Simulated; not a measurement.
# SiBrCO, a composed functional: a self-consistent calculation at fixed positions

Program: an electronic-structure code (development build), plane waves with its own PAW datasets. The system is an isolated atom, molecule or cluster in a periodic box.

## Input

Lengths are in Å, energies in eV and positions fractional. Keys for the starting density, mixing and convergence are left out.

```yaml
crystal:
  lattice:
    - [10.069063, 0.0, 0.0]
    - [0.0, 11.885183, 0.0]
    - [0.0, 0.0, 11.454343]
  atoms:
    - { symbol: Si, position: [0.531513643, 0.390698669, 0.552078651] }
    - { symbol: Br, position: [0.442099273, 0.37454411, 0.388632086] }
    - { symbol: C, position: [0.55483306, 0.527494939, 0.589268459] }
    - { symbol: O, position: [0.557900727, 0.62545589, 0.611367914] }
kpoints:
  mp_grid: { grid: [1, 1, 1], shift: [0, 0, 0] }
magnetization:
  spin_polarized: true
scf:
  occupations: { method: fermi_dirac }
hamiltonian:
  pseudopotentials: { kind: paw }
  xc:
    exchange: hjs_pbesol
    correlation: pbesol
    exx: { coeff: 0.286, omega: 0.24 }
basis:
  ecutwfc: 420
```

## Result

- Free energy: -4187.5227 eV per cell, -1046.8807 eV per atom (its zero depends on the PAW datasets)
- Energy extrapolated to zero smearing: -4187.5227 eV per cell
- Valence electrons: 21
- k-points at the start of the run: 1
- Spin: collinear
- Total spin moment of the cell: about 1.0 μB

Electrons near each atom are the smooth valence density's integral over a sphere (radii in Å: Si 1.40, Br 1.40, C 1.06, O 0.95). The spheres may overlap, only waves up to 11 Å⁻¹ are summed, and the values aren't ionic charges. The spin moments are the program's own, from other spheres that don't overlap.

| Atom | Electrons | Spin moment, μB |
|---|---|---|
| Si 1 | 3.96 | 0.05 |
| Br 2 | 6.22 | 0.03 |
| C 3 | 4.80 | 0.06 |
| O 4 | 5.90 | 0.13 |

Long-wave Fourier components of the smooth valence density, as its integral over the cell times exp(-iG·r), in electrons:

| h k l | d, Å | Re | Im |
|---|---|---|---|
| 0 1 0 | 11.885 | -15.3 | -2.18 |
| 0 0 1 | 11.454 | -16.2 | 2.80 |
| 1 0 0 | 10.069 | -18.5 | 1.77 |
| 0 1 1 | 8.248 | 6.81 | -0.78 |
| 0 1 -1 | 8.248 | 16.9 | 4.23 |
| 1 1 0 | 7.683 | 10.8 | 0.12 |
| 1 -1 0 | 7.683 | 16.3 | -3.28 |
| 1 0 1 | 7.562 | 10.7 | -4.18 |
| 1 0 -1 | 7.562 | 17.8 | 1.10 |
| 1 1 1 | 6.380 | -1.43 | 2.38 |
| 1 1 -1 | 6.380 | -15.6 | -2.39 |
| 1 -1 1 | 6.380 | -14.4 | 5.01 |
| 1 -1 -1 | 6.380 | -10.6 | 0.41 |
| 0 2 0 | 5.943 | 3.48 | 1.66 |

This state isn't known to be the ground state.
